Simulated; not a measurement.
# Th3Fe9, PBE: a self-consistent calculation at fixed positions

Program: an electronic-structure code (development build), plane waves with its own PAW datasets. The cell is strained, with displaced atoms. It was generated, and needn't be a real material.

## Input

Lengths are in Å, energies in eV and positions fractional. Keys for the starting density, mixing and convergence are left out.

```yaml
crystal:
  lattice:
    - [5.277755, -0.029089, -0.010659]
    - [-2.664069, 4.556188, 0.039895]
    - [-0.000487, -2.963048, 8.5074]
  atoms:
    - { symbol: Th, position: [0.01475, 0.968271, 0.968022] }
    - { symbol: Fe, position: [0.346135, 0.659045, 0.01317] }
    - { symbol: Fe, position: [0.713885, 0.38732, 0.009539] }
    - { symbol: Th, position: [0.176367, 0.314297, 0.404604] }
    - { symbol: Th, position: [0.852755, 0.671836, 0.531835] }
    - { symbol: Fe, position: [0.573305, 0.654635, 0.224163] }
    - { symbol: Fe, position: [0.59401, 0.213293, 0.253656] }
    - { symbol: Fe, position: [0.031901, 0.635105, 0.239164] }
    - { symbol: Fe, position: [0.392816, 0.368311, 0.770091] }
    - { symbol: Fe, position: [0.962676, 0.370512, 0.752796] }
    - { symbol: Fe, position: [0.421048, 0.817728, 0.748752] }
    - { symbol: Fe, position: [0.492014, 0.994995, 0.504046] }
kpoints:
  mp_grid: { grid: [4, 4, 2], shift: [0.0, 0.5, 0.5] }
magnetization:
  spin_polarized: false
scf:
  occupations: { method: fermi_dirac }
  lower_state_search: "off"
hamiltonian:
  pseudopotentials: { kind: paw }
  xc: pbe
basis:
  ecutwfc: 420
```

## Result

- Free energy: -80021.7172 eV per cell, -6668.4764 eV per atom (its zero depends on the PAW datasets)
- Energy extrapolated to zero smearing: -80021.2627 eV per cell
- Valence electrons: 180
- k-points at the start of the run: 16
- Spin: not polarised

Electrons near each atom are the smooth valence density's integral over a sphere (radii in Å: Th 1.40, Fe 1.40). The spheres may overlap, only waves up to 11 Å⁻¹ are summed, and the values aren't ionic charges.

| Atom | Electrons |
|---|---|
| Th 1 | 8.58 |
| Fe 2 | 15.78 |
| Fe 3 | 15.80 |
| Th 4 | 8.77 |
| Th 5 | 8.79 |
| Fe 6 | 15.91 |
| Fe 7 | 15.94 |
| Fe 8 | 16.00 |
| Fe 9 | 15.77 |
| Fe 10 | 15.74 |
| Fe 11 | 15.68 |
| Fe 12 | 15.62 |

Long-wave Fourier components of the smooth valence density, as the integral over the cell of the density times exp(-iG·r), in electrons:

| h k l | d, Å | Re | Im |
|---|---|---|---|
| 0 0 1 | 8.530 | 11.9 | -3.40 |
| 1 -1 0 | 4.522 | -28.8 | -0.12 |
| 1 0 0 | 4.475 | -29.7 | -0.82 |
| 0 1 -1 | 4.460 | -33.1 | -0.39 |
| 1 -1 1 | 4.301 | -14.5 | 1.13 |
| 0 1 0 | 4.300 | -29.6 | 4.78 |
| 1 0 -1 | 4.274 | -16.8 | -0.18 |
| 0 0 2 | 4.265 | -24.6 | -0.08 |
| 1 -1 -1 | 3.746 | 23.8 | 1.01 |
| 1 0 1 | 3.711 | 18.6 | 3.07 |
| 0 1 -2 | 3.677 | 7.09 | 2.34 |
| 0 1 1 | 3.422 | -11.9 | 7.12 |
| 1 -1 2 | 3.396 | -0.88 | 0.19 |
| 1 0 -2 | 3.390 | -5.41 | -0.75 |

This state isn't known to be the ground state. Spin polarisation was switched off, and a magnetic state may lie much lower.
